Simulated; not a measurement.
# RhN, LDA +U: a self-consistent calculation at fixed positions

Program: an electronic-structure code (development build), plane waves with its own PAW datasets. The cell is a known structure type with other elements put in, at an estimated volume. It was generated, and needn't be a real material.

## Input

Lengths are in Å, energies in eV and positions fractional. Keys for the starting density, mixing and convergence are left out.

```yaml
crystal:
  lattice:
    - [0.0, 2.31784953, 2.31784953]
    - [2.31784953, 0.0, 2.31784953]
    - [2.31784953, 2.31784953, 0.0]
  atoms:
    - { symbol: Rh, position: [0.0, 0.0, 0.0], spin: 4.0 }
    - { symbol: "N", position: [0.25, 0.25, 0.25] }
kpoints:
  mp_grid: { grid: [7, 7, 7], shift: [0.0, 0.0, 0.0] }
magnetization:
  spin_polarized: true
scf:
  occupations: { method: fermi_dirac, width: 0.051 }
hamiltonian:
  pseudopotentials: { kind: paw }
  xc: lda
  hubbard:
    projectors: all-electron-ortho-atomic
    sites: [{ species: Rh, l: d, u_eff: 2.65 }]
basis:
  ecutwfc: 420
```

## Result

- Free energy: -6649.5059 eV per cell, -3324.7529 eV per atom (its zero depends on the PAW datasets)
- Energy extrapolated to zero smearing: -6649.4993 eV per cell
- Valence electrons: 22
- k-points at the start of the run: 20
- Spin: collinear, with every site's spin moment under 0.01 μB

Electrons near each atom are the smooth valence density's integral over a sphere (radii in Å: Rh 1.40, N 1.02). The spheres may overlap, only waves up to 11 Å⁻¹ are summed, and the values aren't ionic charges.

| Atom | Electrons |
|---|---|
| Rh 1 | 16.63 |
| N 2 | 4.87 |

Eigenvalues of the Hubbard occupation matrices (spin up; spin down):

- Rh 1 4d: 0.70 0.70 0.70 0.92 0.92; 0.70 0.70 0.70 0.92 0.92

Long-wave Fourier components of the smooth valence density, as its integral over the cell times exp(-iG·r), in electrons:

| h k l | d, Å | Re | Im |
|---|---|---|---|
| 0 0 1 | 2.676 | 9.58 | -2.97 |
| 0 1 0 | 2.676 | 9.58 | -2.97 |
| 1 0 0 | 2.676 | 9.58 | -2.97 |
| 1 1 1 | 2.676 | 9.58 | 2.97 |
| 0 1 1 | 2.318 | 5.71 | 0.00 |
| 1 0 1 | 2.318 | 5.71 | 0.00 |
| 1 1 0 | 2.318 | 5.71 | 0.00 |
| 0 1 -1 | 1.639 | 5.94 | 0.00 |
| 1 0 -1 | 1.639 | 5.94 | 0.00 |
| 1 1 2 | 1.639 | 5.94 | 0.00 |
| 1 -1 0 | 1.639 | 5.94 | 0.00 |
| 1 2 1 | 1.639 | 5.94 | 0.00 |
| 2 1 1 | 1.639 | 5.94 | 0.00 |
| 0 1 2 | 1.398 | 3.14 | 0.77 |

This state isn't known to be the ground state.
